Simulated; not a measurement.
# Sr2Cu6P5, a composed functional: a self-consistent calculation at fixed positions

Program: an electronic-structure code (development build), plane waves with its own PAW datasets. The cell is strained, with displaced atoms. It was generated, and needn't be a real material.

## Input

Lengths are in Å, energies in eV and positions fractional. Keys for the starting density, mixing and convergence are left out.

```yaml
crystal:
  lattice:
    - [0.03917, 4.049173, -0.007418]
    - [4.134123, 0.03917, 0.041388]
    - [1.96272, 2.066382, -12.402144]
  atoms:
    - { symbol: Sr, position: [0.428232, 0.290719, 0.274378] }
    - { symbol: Sr, position: [0.626397, 0.58577, 0.716517] }
    - { symbol: Cu, position: [0.05742, 0.592202, 0.893239] }
    - { symbol: Cu, position: [0.615361, 0.058082, 0.872799] }
    - { symbol: Cu, position: [0.929048, 0.478579, 0.075145] }
    - { symbol: Cu, position: [0.406508, 0.911921, 0.105414] }
    - { symbol: Cu, position: [0.668005, 0.196639, 0.490068] }
    - { symbol: Cu, position: [0.18759, 0.75559, 0.507233] }
    - { symbol: P, position: [0.439685, 0.469555, 0.982837] }
    - { symbol: P, position: [0.132798, 0.104981, 0.769196] }
    - { symbol: P, position: [0.951074, 0.863792, 0.195331] }
    - { symbol: P, position: [0.17217, 0.140581, 0.632409] }
    - { symbol: P, position: [0.814447, 0.837078, 0.392727] }
kpoints:
  mp_grid: { grid: [5, 5, 2], shift: [0.0, 0.0, 0.0] }
magnetization:
  spin_polarized: false
scf:
  occupations: { method: fermi_dirac, width: 0.0162 }
  lower_state_search: "off"
hamiltonian:
  pseudopotentials: { kind: paw }
  xc: { exchange: { slater: 0.71, rpw86: 0.29 }, correlation: pbesol }
basis:
  ecutwfc: 420
```

## Result

- Free energy: -49973.1261 eV per cell, -3844.0866 eV per atom (its zero depends on the PAW datasets)
- Energy extrapolated to zero smearing: -49973.1245 eV per cell
- Valence electrons: 159
- k-points at the start of the run: 26
- Spin: not polarised

Electrons near each atom are the smooth valence density's integral over a sphere (radii in Å: Sr 1.40, Cu 1.40, P 1.39). The spheres may overlap, only waves up to 11 Å⁻¹ are summed, and the values aren't ionic charges.

| Atom | Electrons |
|---|---|
| Sr 1 | 8.18 |
| Sr 2 | 8.28 |
| Cu 3 | 19.01 |
| Cu 4 | 18.78 |
| Cu 5 | 18.86 |
| Cu 6 | 18.91 |
| Cu 7 | 18.71 |
| Cu 8 | 18.60 |
| P 9 | 5.00 |
| P 10 | 5.59 |
| P 11 | 4.96 |
| P 12 | 5.38 |
| P 13 | 4.78 |

Long-wave Fourier components of the smooth valence density, as its integral over the cell times exp(-iG·r), in electrons:

| h k l | d, Å | Re | Im |
|---|---|---|---|
| 0 0 1 | 12.417 | 18.3 | 5.88 |
| 0 0 2 | 6.209 | 35.9 | 2.37 |
| 0 0 3 | 4.139 | -46.0 | -6.73 |
| 0 1 0 | 4.090 | 2.95 | 7.57 |
| 0 1 1 | 4.064 | -13.3 | 4.41 |
| 1 0 1 | 3.998 | 0.65 | 4.91 |
| 1 0 0 | 3.993 | -3.12 | 1.66 |
| 0 1 -1 | 3.728 | -10.8 | 8.47 |
| 0 1 2 | 3.668 | 4.09 | 8.94 |
| 1 0 2 | 3.643 | -1.87 | -0.46 |
| 1 0 -1 | 3.631 | 11.6 | -2.41 |
| 0 1 -2 | 3.209 | -9.84 | 3.95 |
| 0 1 3 | 3.146 | -19.0 | -5.34 |
| 1 0 3 | 3.144 | 11.3 | 3.08 |

This state isn't known to be the ground state.
